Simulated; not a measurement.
# LaSb, PBEsol: a self-consistent calculation at fixed positions

Program: an electronic-structure code (development build), plane waves with its own PAW datasets. The cell matches entry 1537613 of the Crystallography Open Database, at 0.996 times its volume per atom.

## Input

Lengths are in Å, energies in eV and positions fractional. Keys for the starting density, mixing and convergence are left out.

```yaml
crystal:
  lattice:
    - [0.0, 3.24088134, 3.24088134]
    - [3.24088134, 0.0, 3.24088134]
    - [3.24088134, 3.24088134, 0.0]
  atoms:
    - { symbol: La, position: [0.0, 0.0, 0.0] }
    - { symbol: Sb, position: [0.5, 0.5, 0.5] }
kpoints:
  mp_grid: { grid: [5, 5, 5], shift: [0.0, 0.0, 0.0] }
magnetization:
  spin_polarized: false
scf:
  occupations: { method: fermi_dirac }
  lower_state_search: "off"
hamiltonian:
  pseudopotentials: { kind: paw }
  xc: pbesol
basis:
  ecutwfc: 420
```

## Result

- Free energy: -12571.8621 eV per cell, -6285.9310 eV per atom (its zero depends on the PAW datasets)
- Energy extrapolated to zero smearing: -12571.8531 eV per cell
- Valence electrons: 26
- k-points at the start of the run: 10
- Spin: not polarised

Electrons near each atom are the smooth valence density's integral over a sphere (radii in Å: La 1.40, Sb 1.40). The spheres may overlap, only waves up to 11 Å⁻¹ are summed, and the values aren't ionic charges.

| Atom | Electrons |
|---|---|
| La 1 | 8.17 |
| Sb 2 | 13.26 |

Long-wave Fourier components of the smooth valence density, as its integral over the cell times exp(-iG·r), in electrons:

| h k l | d, Å | Re | Im |
|---|---|---|---|
| 1 1 1 | 3.742 | -5.06 | 0.00 |
| 0 0 1 | 3.742 | -5.06 | 0.00 |
| 0 1 0 | 3.742 | -5.06 | 0.00 |
| 1 0 0 | 3.742 | -5.06 | 0.00 |
| 0 1 1 | 3.241 | 14.0 | 0.00 |
| 1 0 1 | 3.241 | 14.0 | 0.00 |
| 1 1 0 | 3.241 | 14.0 | 0.00 |
| 1 1 2 | 2.292 | 9.04 | 0.00 |
| 1 2 1 | 2.292 | 9.04 | 0.00 |
| 1 -1 0 | 2.292 | 9.04 | 0.00 |
| 2 1 1 | 2.292 | 9.04 | 0.00 |
| 0 1 -1 | 2.292 | 9.04 | 0.00 |
| 1 0 -1 | 2.292 | 9.04 | 0.00 |
| 0 2 1 | 1.954 | -4.28 | 0.00 |

This state isn't known to be the ground state.
